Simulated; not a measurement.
# S4SbCu3, HSE06: a self-consistent calculation at fixed positions

Program: an electronic-structure code (development build), plane waves with its own PAW datasets. The cell is strained, with displaced atoms. It was generated, and needn't be a real material.

## Input

Lengths are in Å, energies in eV and positions fractional. Keys for the starting density, mixing and convergence are left out.

```yaml
crystal:
  lattice:
    - [-0.079031, 5.340179, -0.02821]
    - [5.058657, -0.079031, 0.035691]
    - [2.454185, 2.658734, -5.267655]
  atoms:
    - { symbol: S, position: [0.618089, 0.613728, 0.262689] }
    - { symbol: S, position: [0.375175, 0.878003, 0.739498] }
    - { symbol: S, position: [0.125575, 0.132315, 0.251742] }
    - { symbol: S, position: [0.878748, 0.387179, 0.726727] }
    - { symbol: Sb, position: [0.995198, 0.986891, 0.007788] }
    - { symbol: Cu, position: [0.260084, 0.749845, 0.502699] }
    - { symbol: Cu, position: [0.753399, 0.231858, 0.494998] }
    - { symbol: Cu, position: [0.506815, 0.493118, 0.987607] }
kpoints:
  mp_grid: { grid: [2, 2, 2], shift: [0, 0, 0] }
magnetization:
  spin_polarized: false
scf:
  occupations: { method: fermi_dirac }
hamiltonian:
  pseudopotentials: { kind: paw }
  xc: hse06
basis:
  ecutwfc: 420
```

## Result

The hybrid ran on the mesh above. Its free energy and density were then corrected to a 4×4×4 mesh, by adding the change that a PBE run showed between the two meshes.

- Free energy: -29973.1849 eV per cell, -3746.6481 eV per atom (its zero depends on the PAW datasets)
- Valence electrons: 96
- k-points at the start of the run: 8
- Spin: not polarised

Electrons near each atom are the smooth valence density's integral over a sphere (radii in Å: S 1.32, Sb 1.40, Cu 1.40). The spheres may overlap, only waves up to 11 Å⁻¹ are summed, and the values aren't ionic charges.

| Atom | Electrons |
|---|---|
| S 1 | 5.62 |
| S 2 | 5.70 |
| S 3 | 5.66 |
| S 4 | 5.56 |
| Sb 5 | 13.45 |
| Cu 6 | 19.10 |
| Cu 7 | 19.13 |
| Cu 8 | 18.89 |

Long-wave Fourier components of the smooth valence density, as its integral over the cell times exp(-iG·r), in electrons:

| h k l | d, Å | Re | Im |
|---|---|---|---|
| 0 0 1 | 5.271 | -6.58 | 0.49 |
| 1 0 1 | 4.782 | -3.89 | -1.13 |
| 1 0 0 | 4.743 | -6.11 | 0.89 |
| 0 1 0 | 4.583 | -4.03 | 0.14 |
| 0 1 1 | 4.535 | -8.06 | -1.62 |
| 1 -1 0 | 3.728 | -5.68 | 1.07 |
| 1 1 1 | 3.617 | -5.72 | 1.57 |
| 1 -1 1 | 3.069 | 53.7 | -14.7 |
| 1 -1 -1 | 3.019 | 52.5 | 5.06 |
| 1 1 0 | 2.986 | 52.3 | -8.99 |
| 1 1 2 | 2.978 | 51.6 | 13.6 |
| 1 0 2 | 2.949 | -7.83 | -2.52 |
| 1 0 -1 | 2.921 | -6.04 | 2.08 |
| 0 1 -1 | 2.904 | -6.39 | 1.47 |

This state isn't known to be the ground state.
